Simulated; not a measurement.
# Cd4P6Cl2, r2SCAN: a self-consistent calculation at fixed positions

Program: an electronic-structure code (development build), plane waves with its own PAW datasets. The cell matches entry 1001297 of the Crystallography Open Database, at 1.012 times its volume per atom.

## Input

Lengths are in Å, energies in eV and positions fractional. Keys for the starting density, mixing and convergence are left out.

```yaml
crystal:
  lattice:
    - [4.00002744, 4.50950515, 0.0]
    - [4.00002744, -4.50950515, 0.0]
    - [1.42099607, 0.0, -7.44911623]
  atoms:
    - { symbol: Cd, position: [0.149, 0.851, 0.0] }
    - { symbol: Cd, position: [0.851, 0.149, 0.5] }
    - { symbol: Cd, position: [0.638, 0.35, 0.92] }
    - { symbol: Cd, position: [0.35, 0.638, 0.42] }
    - { symbol: P, position: [0.162, 0.07, 0.682] }
    - { symbol: P, position: [0.07, 0.162, 0.182] }
    - { symbol: P, position: [0.038, 0.446, 0.962] }
    - { symbol: P, position: [0.446, 0.038, 0.462] }
    - { symbol: P, position: [0.411, 0.321, 0.24] }
    - { symbol: P, position: [0.321, 0.411, 0.74] }
    - { symbol: Cl, position: [0.598, 0.908, 0.004] }
    - { symbol: Cl, position: [0.908, 0.598, 0.504] }
kpoints:
  mp_grid: { grid: [3, 3, 3], shift: [0.5, 0.5, 0.5] }
magnetization:
  spin_polarized: false
scf:
  occupations: { method: cold, width: 0.0487 }
  lower_state_search: "off"
hamiltonian:
  pseudopotentials: { kind: paw }
  xc: r2scan
basis:
  ecutwfc: 500
```

## Result

- Free energy: -39800.1635 eV per cell, -3316.6803 eV per atom (its zero depends on the PAW datasets)
- Energy extrapolated to zero smearing: -39800.1635 eV per cell
- Valence electrons: 124
- k-points at the start of the run: 10
- Spin: not polarised

Electrons near each atom are the smooth valence density's integral over a sphere (radii in Å: Cd 1.40, P 1.39, Cl 1.28). The spheres may overlap, only waves up to 11 Å⁻¹ are summed, and the values aren't ionic charges.

| Atom | Electrons |
|---|---|
| Cd 1 | 18.79 |
| Cd 2 | 18.79 |
| Cd 3 | 18.81 |
| Cd 4 | 18.81 |
| P 5 | 4.64 |
| P 6 | 4.64 |
| P 7 | 4.67 |
| P 8 | 4.67 |
| P 9 | 4.63 |
| P 10 | 4.63 |
| Cl 11 | 6.22 |
| Cl 12 | 6.22 |

Long-wave Fourier components of the smooth valence density, as the integral over the cell of the density times exp(-iG·r), in electrons:

| h k l | d, Å | Re | Im |
|---|---|---|---|
| 0 1 0 | 5.925 | -0.07 | -6.68 |
| 1 0 0 | 5.925 | -0.07 | -6.68 |
| 0 1 1 | 4.993 | 13.5 | 1.23 |
| 1 0 1 | 4.993 | -13.5 | -1.23 |
| 1 -1 0 | 4.510 | -16.0 | 0.00 |
| 0 1 -1 | 4.347 | -6.77 | 4.06 |
| 1 0 -1 | 4.347 | 6.77 | -4.06 |
| 1 1 0 | 3.929 | 47.2 | 2.18 |
| 1 -1 1 | 3.858 | 13.8 | -43.4 |
| 1 -1 -1 | 3.858 | -13.8 | -43.4 |
| 0 0 2 | 3.725 | 51.8 | 23.1 |
| 0 1 2 | 3.375 | 7.29 | -8.99 |
| 1 0 2 | 3.375 | 7.29 | -8.99 |
| 1 1 2 | 2.998 | 27.6 | 21.0 |

This state isn't known to be the ground state.
